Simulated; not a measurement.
# Mg2Bi2Ca, r2SCAN with spin-orbit coupling: a self-consistent calculation at fixed positions

Program: an electronic-structure code (development build), plane waves with its own PAW datasets. The cell is strained, with displaced atoms. It was generated, and needn't be a real material.

## Input

Lengths are in Å, energies in eV and positions fractional. Keys for the starting density, mixing and convergence are left out.

```yaml
crystal:
  lattice:
    - [2.329967, 3.947404, -0.048905]
    - [-2.357257, 3.963159, -0.032711]
    - [-0.026293, -0.07651, 7.653257]
  atoms:
    - { symbol: Mg, position: [0.332856, 0.341555, 0.629002] }
    - { symbol: Mg, position: [0.668021, 0.6864, 0.375268] }
    - { symbol: Bi, position: [0.339426, 0.319124, 0.23872] }
    - { symbol: Bi, position: [0.659514, 0.668854, 0.753986] }
    - { symbol: Ca, position: [0.01349, 0.985036, 0.994751] }
kpoints:
  mp_grid: { grid: [5, 5, 3], shift: [0.5, 0.5, 0.5] }
magnetization:
  noncollinear: true
  spin_orbit: true
scf:
  occupations: { method: fermi_dirac }
hamiltonian:
  pseudopotentials: { kind: paw_fr }
  xc: r2scan
basis:
  ecutwfc: 500
```

## Result

- Free energy: -30431.7655 eV per cell, -6086.3531 eV per atom (its zero depends on the PAW datasets)
- Energy extrapolated to zero smearing: -30431.7650 eV per cell
- Valence electrons: 60
- k-points at the start of the run: 38
- Spin: spinor wavefunctions, with every site's spin moment under 0.01 μB

Electrons near each atom are the smooth valence density's integral over a sphere (radii in Å: Mg 1.40, Bi 1.40, Ca 1.40). The spheres may overlap, only waves up to 11 Å⁻¹ are summed, and the values aren't ionic charges.

| Atom | Electrons |
|---|---|
| Mg 1 | 8.91 |
| Mg 2 | 8.90 |
| Bi 3 | 13.15 |
| Bi 4 | 13.18 |
| Ca 5 | 8.37 |

Long-wave Fourier components of the smooth valence density, as the integral over the cell of the density times exp(-iG·r), in electrons:

| h k l | d, Å | Re | Im |
|---|---|---|---|
| 0 0 1 | 7.652 | -2.81 | 0.47 |
| 0 1 0 | 4.045 | -10.1 | 0.93 |
| 1 0 0 | 4.020 | -12.2 | -0.60 |
| 1 1 0 | 3.955 | -12.1 | 0.38 |
| 0 0 2 | 3.826 | -13.7 | -0.47 |
| 1 0 -1 | 3.583 | 17.7 | -1.09 |
| 0 1 -1 | 3.582 | 18.2 | 0.99 |
| 0 1 1 | 3.569 | 3.51 | -1.71 |
| 1 1 -1 | 3.543 | 4.42 | -1.59 |
| 1 0 1 | 3.535 | 4.58 | -1.00 |
| 1 1 1 | 3.484 | 18.2 | 1.61 |
| 1 0 -2 | 2.794 | 26.2 | -0.88 |
| 0 1 -2 | 2.785 | 25.2 | -0.69 |
| 1 1 -2 | 2.778 | 0.04 | 0.40 |

This state isn't known to be the ground state.
